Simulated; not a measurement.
# Dy2Cl2O4H4, r2SCAN: a self-consistent calculation at fixed positions

Program: an electronic-structure code (development build), plane waves with its own PAW datasets. The cell is strained, with displaced atoms. It was generated, and needn't be a real material.

## Input

Lengths are in Å, energies in eV and positions fractional. Keys for the starting density, mixing and convergence are left out.

```yaml
crystal:
  lattice:
    - [6.238629, 0.033337, 0.036805]
    - [0.019622, 3.658287, 0.029652]
    - [-2.025062, 0.04015, 6.423106]
  atoms:
    - { symbol: Dy, position: [0.298145, 0.255391, 0.121509] }
    - { symbol: Dy, position: [0.710174, 0.747873, 0.889685] }
    - { symbol: Cl, position: [0.242985, 0.77891, 0.427669] }
    - { symbol: Cl, position: [0.757113, 0.261515, 0.552509] }
    - { symbol: O, position: [0.093827, 0.741184, 0.906876] }
    - { symbol: O, position: [0.89971, 0.24241, 0.095568] }
    - { symbol: H, position: [0.138695, 0.761055, 0.762119] }
    - { symbol: H, position: [0.870056, 0.265111, 0.234363] }
    - { symbol: O, position: [0.56037, 0.735688, 0.157853] }
    - { symbol: O, position: [0.441796, 0.240154, 0.836246] }
    - { symbol: H, position: [0.669626, 0.760076, 0.297086] }
    - { symbol: H, position: [0.345321, 0.268292, 0.695873] }
kpoints:
  mp_grid: { grid: [3, 5, 3], shift: [0.5, 0.0, 0.5] }
magnetization:
  spin_polarized: false
scf:
  occupations: { method: methfessel_paxton, width: 0.0513 }
hamiltonian:
  pseudopotentials: { kind: paw }
  xc: r2scan
basis:
  ecutwfc: 500
```

## Result

- Free energy: -25746.8262 eV per cell, -2145.5689 eV per atom (its zero depends on the PAW datasets)
- Energy extrapolated to zero smearing: -25746.8216 eV per cell
- Valence electrons: 82
- k-points at the start of the run: 23
- Spin: not polarised

Electrons near each atom are the smooth valence density's integral over a sphere (radii in Å: Dy 1.40, Cl 1.28, O 0.95, H 0.66). The spheres may overlap, only waves up to 11 Å⁻¹ are summed, and the values aren't ionic charges.

| Atom | Electrons |
|---|---|
| Dy 1 | 17.67 |
| Dy 2 | 17.71 |
| Cl 3 | 6.26 |
| Cl 4 | 6.24 |
| O 5 | 5.78 |
| O 6 | 5.85 |
| H 7 | 0.78 |
| H 8 | 0.95 |
| O 9 | 5.90 |
| O 10 | 5.90 |
| H 11 | 0.99 |
| H 12 | 1.06 |

Long-wave Fourier components of the smooth valence density, as its integral over the cell times exp(-iG·r), in electrons:

| h k l | d, Å | Re | Im |
|---|---|---|---|
| 0 0 1 | 6.434 | 30.0 | -1.58 |
| 1 0 0 | 5.960 | -9.81 | 0.52 |
| 1 0 -1 | 5.205 | 11.3 | 0.31 |
| 1 0 1 | 3.844 | -17.9 | 1.31 |
| 0 1 0 | 3.658 | -0.41 | -0.09 |
| 1 0 -2 | 3.262 | 17.8 | 1.65 |
| 0 0 2 | 3.217 | 6.03 | 0.21 |
| 0 1 1 | 3.202 | -12.7 | 1.15 |
| 0 1 -1 | 3.158 | 10.8 | 0.91 |
| 1 1 0 | 3.139 | -15.3 | 0.10 |
| 1 -1 0 | 3.097 | 15.8 | -1.47 |
| 2 0 -1 | 3.072 | -11.5 | -0.47 |
| 1 1 -1 | 2.993 | -13.7 | 2.01 |
| 1 -1 -1 | 2.993 | 13.7 | 1.55 |

This state isn't known to be the ground state.
